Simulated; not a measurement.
# La4Ge4Pt4, PBE: a self-consistent calculation at fixed positions

Program: an electronic-structure code (development build), plane waves with its own PAW datasets. The cell is a known structure type with other elements put in, then strained and with its atoms displaced. It was generated, and needn't be a real material.

## Input

Lengths are in Å, energies in eV and positions fractional. Keys for the starting density, mixing and convergence are left out.

```yaml
crystal:
  lattice:
    - [6.268886, -0.019936, 0.013114]
    - [-0.019936, 6.275184, -0.025863]
    - [0.013114, -0.025863, 6.24446]
  atoms:
    - { symbol: La, position: [0.14219, 0.115787, 0.146121] }
    - { symbol: La, position: [0.37873, 0.942152, 0.627747] }
    - { symbol: La, position: [0.630003, 0.393006, 0.854878] }
    - { symbol: La, position: [0.874398, 0.613569, 0.32551] }
    - { symbol: Ge, position: [0.833019, 0.835224, 0.847619] }
    - { symbol: Ge, position: [0.660332, 0.157539, 0.330172] }
    - { symbol: Ge, position: [0.322574, 0.660855, 0.132669] }
    - { symbol: Ge, position: [0.14403, 0.309662, 0.664992] }
    - { symbol: Pt, position: [0.424286, 0.430731, 0.433044] }
    - { symbol: Pt, position: [0.087001, 0.596414, 0.922063] }
    - { symbol: Pt, position: [0.907648, 0.090969, 0.577723] }
    - { symbol: Pt, position: [0.586299, 0.900362, 0.075264] }
kpoints:
  mp_grid: { grid: [3, 3, 3], shift: [0.0, 0.5, 0.5] }
magnetization:
  spin_polarized: false
scf:
  occupations: { method: fermi_dirac }
  lower_state_search: "off"
hamiltonian:
  pseudopotentials: { kind: paw }
  xc: pbe
basis:
  ecutwfc: 420
```

## Result

- Free energy: -92278.1670 eV per cell, -7689.8472 eV per atom (its zero depends on the PAW datasets)
- Energy extrapolated to zero smearing: -92278.0334 eV per cell
- Valence electrons: 172
- k-points at the start of the run: 14
- Spin: not polarised

Electrons near each atom are the smooth valence density's integral over a sphere (radii in Å: La 1.40, Ge 1.40, Pt 1.40). The spheres may overlap, only waves up to 11 Å⁻¹ are summed, and the values aren't ionic charges.

| Atom | Electrons |
|---|---|
| La 1 | 8.30 |
| La 2 | 8.35 |
| La 3 | 8.31 |
| La 4 | 8.32 |
| Ge 5 | 13.99 |
| Ge 6 | 13.79 |
| Ge 7 | 14.27 |
| Ge 8 | 13.99 |
| Pt 9 | 17.24 |
| Pt 10 | 17.71 |
| Pt 11 | 17.64 |
| Pt 12 | 17.60 |

Long-wave Fourier components of the smooth valence density, as its integral over the cell times exp(-iG·r), in electrons:

| h k l | d, Å | Re | Im |
|---|---|---|---|
| 0 1 0 | 6.275 | 2.03 | -0.05 |
| 1 0 0 | 6.269 | 0.22 | 1.46 |
| 0 0 1 | 6.244 | 3.40 | 0.53 |
| 1 -1 0 | 4.449 | 0.51 | 29.0 |
| 0 1 -1 | 4.444 | -5.74 | 39.2 |
| 1 0 1 | 4.433 | 1.73 | 26.1 |
| 1 1 0 | 4.421 | -0.73 | 27.5 |
| 1 0 -1 | 4.415 | 0.54 | -28.8 |
| 0 1 1 | 4.408 | 0.31 | 41.5 |
| 1 -1 1 | 3.639 | -20.4 | 14.1 |
| 1 1 -1 | 3.613 | -21.7 | 14.2 |
| 1 -1 -1 | 3.608 | -19.4 | -13.1 |
| 1 1 1 | 3.603 | -17.7 | -8.61 |
| 0 2 0 | 3.138 | 4.43 | -5.62 |

This state isn't known to be the ground state.
